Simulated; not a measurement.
# Sm2Se6Yb2, r2SCAN: a self-consistent calculation at fixed positions

Program: an electronic-structure code (development build), plane waves with its own PAW datasets. The cell matches entry 1532904 of the Crystallography Open Database, at 0.962 times its volume per atom.

## Input

Lengths are in Å, energies in eV and positions fractional. Keys for the starting density, mixing and convergence are left out.

```yaml
crystal:
  lattice:
    - [1.96326522, 6.43564065, 0.0]
    - [1.96326522, -6.43564065, 0.0]
    - [0.0, 0.0, -9.73242589]
  atoms:
    - { symbol: Sm, position: [0.7494, 0.2506, 0.75], spin: 5.0 }
    - { symbol: Sm, position: [0.2506, 0.7494, 0.25], spin: -5.0 }
    - { symbol: Se, position: [0.35482, 0.64518, 0.93481] }
    - { symbol: Se, position: [0.64518, 0.35482, 0.43481] }
    - { symbol: Se, position: [0.64518, 0.35482, 0.06519] }
    - { symbol: Se, position: [0.35482, 0.64518, 0.56519] }
    - { symbol: Se, position: [0.09061, 0.90939, 0.75] }
    - { symbol: Se, position: [0.90939, 0.09061, 0.25] }
    - { symbol: Yb, position: [0.0, 0.0, 0.0], spin: 1.0 }
    - { symbol: Yb, position: [0.0, 0.0, 0.5], spin: -1.0 }
kpoints:
  mp_grid: { grid: [5, 5, 2], shift: [0.0, 0.0, 0.5] }
magnetization:
  spin_polarized: true
scf:
  occupations: { method: fermi_dirac, width: 0.0231 }
hamiltonian:
  pseudopotentials: { kind: paw }
  xc: r2scan
basis:
  ecutwfc: 500
```

## Result

- Free energy: -77015.7170 eV per cell, -7701.5717 eV per atom (its zero depends on the PAW datasets)
- Energy extrapolated to zero smearing: -77015.7094 eV per cell
- Valence electrons: 176
- k-points at the start of the run: 25 (the crystal's symmetry wasn't imposed)
- Spin: collinear
- Total spin moment of the cell: about 0.0 μB

Electrons near each atom are the smooth valence density's integral over a sphere (radii in Å: Sm 1.40, Se 1.40, Yb 1.40). The spheres may overlap, only waves up to 11 Å⁻¹ are summed, and the values aren't ionic charges. The spin moments are the program's own, from other spheres that don't overlap.

| Atom | Electrons | Spin moment, μB |
|---|---|---|
| Sm 1 | 13.60 | 5.24 |
| Sm 2 | 13.60 | -5.24 |
| Se 3 | 15.18 | 0.01 |
| Se 4 | 15.18 | -0.01 |
| Se 5 | 15.17 | 0.04 |
| Se 6 | 15.17 | -0.04 |
| Se 7 | 15.28 | -0.06 |
| Se 8 | 15.28 | 0.06 |
| Yb 9 | 22.02 | 0.64 |
| Yb 10 | 22.02 | -0.64 |

Long-wave Fourier components of the smooth valence density, as its integral over the cell times exp(-iG·r), in electrons:

| h k l | d, Å | Re | Im |
|---|---|---|---|
| 1 -1 0 | 6.436 | 13.8 | 0.00 |
| 1 -1 1 | 5.368 | 4.10 | 0.00 |
| 1 -1 -1 | 5.368 | -4.10 | 0.00 |
| 0 0 2 | 4.866 | 26.1 | 0.00 |
| 1 -1 2 | 3.881 | 39.2 | 0.00 |
| 1 -1 -2 | 3.881 | 39.2 | 0.00 |
| 0 1 0 | 3.756 | 27.0 | 0.00 |
| 1 0 0 | 3.756 | 27.0 | 0.00 |
| 0 1 1 | 3.504 | -8.43 | 0.00 |
| 0 1 -1 | 3.504 | 8.43 | 0.00 |
| 1 0 1 | 3.504 | 8.43 | 0.00 |
| 1 0 -1 | 3.504 | -8.43 | 0.00 |
| 2 -2 0 | 3.218 | -2.47 | 0.00 |
| 2 -2 1 | 3.055 | 25.2 | 0.00 |

This state isn't known to be the ground state. An open f shell has many self-consistent states, and a run often ends in a higher one.
